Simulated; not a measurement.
# Pd4Pr4, r2SCAN: a self-consistent calculation at fixed positions

Program: an electronic-structure code (development build), plane waves with its own PAW datasets. The cell is a slab in vacuum. It was generated, and needn't be a real material.

## Input

Lengths are in Å, energies in eV and positions fractional. Keys for the starting density, mixing and convergence are left out.

```yaml
crystal:
  lattice:
    - [3.498282, 0.0, 0.0]
    - [0.069376, -3.475601, 0.0]
    - [0.0, 0.0, 21.698106]
  atoms:
    - { symbol: Pd, position: [0.013527, 0.010818, 0.040604] }
    - { symbol: Pd, position: [0.989183, 0.018068, 0.199433] }
    - { symbol: Pd, position: [0.99484, 0.873982, 0.369305] }
    - { symbol: Pd, position: [0.000968, 0.868481, 0.53074] }
    - { symbol: Pr, position: [0.463609, 0.559845, 0.12121] }
    - { symbol: Pr, position: [0.569089, 0.47663, 0.290945] }
    - { symbol: Pr, position: [0.549654, 0.383717, 0.448658] }
    - { symbol: Pr, position: [0.544728, 0.397733, 0.616442] }
kpoints:
  mp_grid: { grid: [5, 5, 1], shift: [0.0, 0.5, 0.0] }
magnetization:
  spin_polarized: false
scf:
  occupations: { method: fermi_dirac }
  lower_state_search: standard
hamiltonian:
  pseudopotentials: { kind: paw }
  xc: r2scan
basis:
  ecutwfc: 500
```

## Result

- Free energy: -55735.6045 eV per cell, -6966.9506 eV per atom (its zero depends on the PAW datasets)
- Energy extrapolated to zero smearing: -55734.9750 eV per cell
- Valence electrons: 124
- k-points at the start of the run: 13
- Spin: not polarised

Electrons near each atom are the smooth valence density's integral over a sphere (radii in Å: Pd 1.40, Pr 1.40). The spheres may overlap, only waves up to 11 Å⁻¹ are summed, and the values aren't ionic charges.

| Atom | Electrons |
|---|---|
| Pd 1 | 17.17 |
| Pd 2 | 17.37 |
| Pd 3 | 17.49 |
| Pd 4 | 17.38 |
| Pr 5 | 10.49 |
| Pr 6 | 10.53 |
| Pr 7 | 10.53 |
| Pr 8 | 10.45 |

Long-wave Fourier components of the smooth valence density, as its integral over the cell times exp(-iG·r), in electrons:

| h k l | d, Å | Re | Im |
|---|---|---|---|
| 0 0 1 | 21.698 | -22.4 | -47.7 |
| 0 0 2 | 10.849 | 17.1 | -18.8 |
| 0 0 3 | 7.233 | -1.96 | -3.70 |
| 0 0 4 | 5.425 | -2.98 | -13.7 |
| 0 0 5 | 4.340 | 11.9 | 0.65 |
| 0 0 6 | 3.616 | 6.95 | -23.7 |
| 1 0 0 | 3.498 | 26.5 | 5.40 |
| 0 1 0 | 3.476 | 20.6 | 9.53 |
| 1 0 1 | 3.453 | 4.58 | -20.5 |
| 1 0 -1 | 3.453 | 0.53 | 8.20 |
| 0 1 1 | 3.432 | 12.7 | -19.4 |
| 0 1 -1 | 3.432 | 2.28 | 3.93 |
| 1 0 2 | 3.329 | 8.03 | -2.49 |
| 1 0 -2 | 3.329 | 13.4 | -2.17 |

This state isn't known to be the ground state.
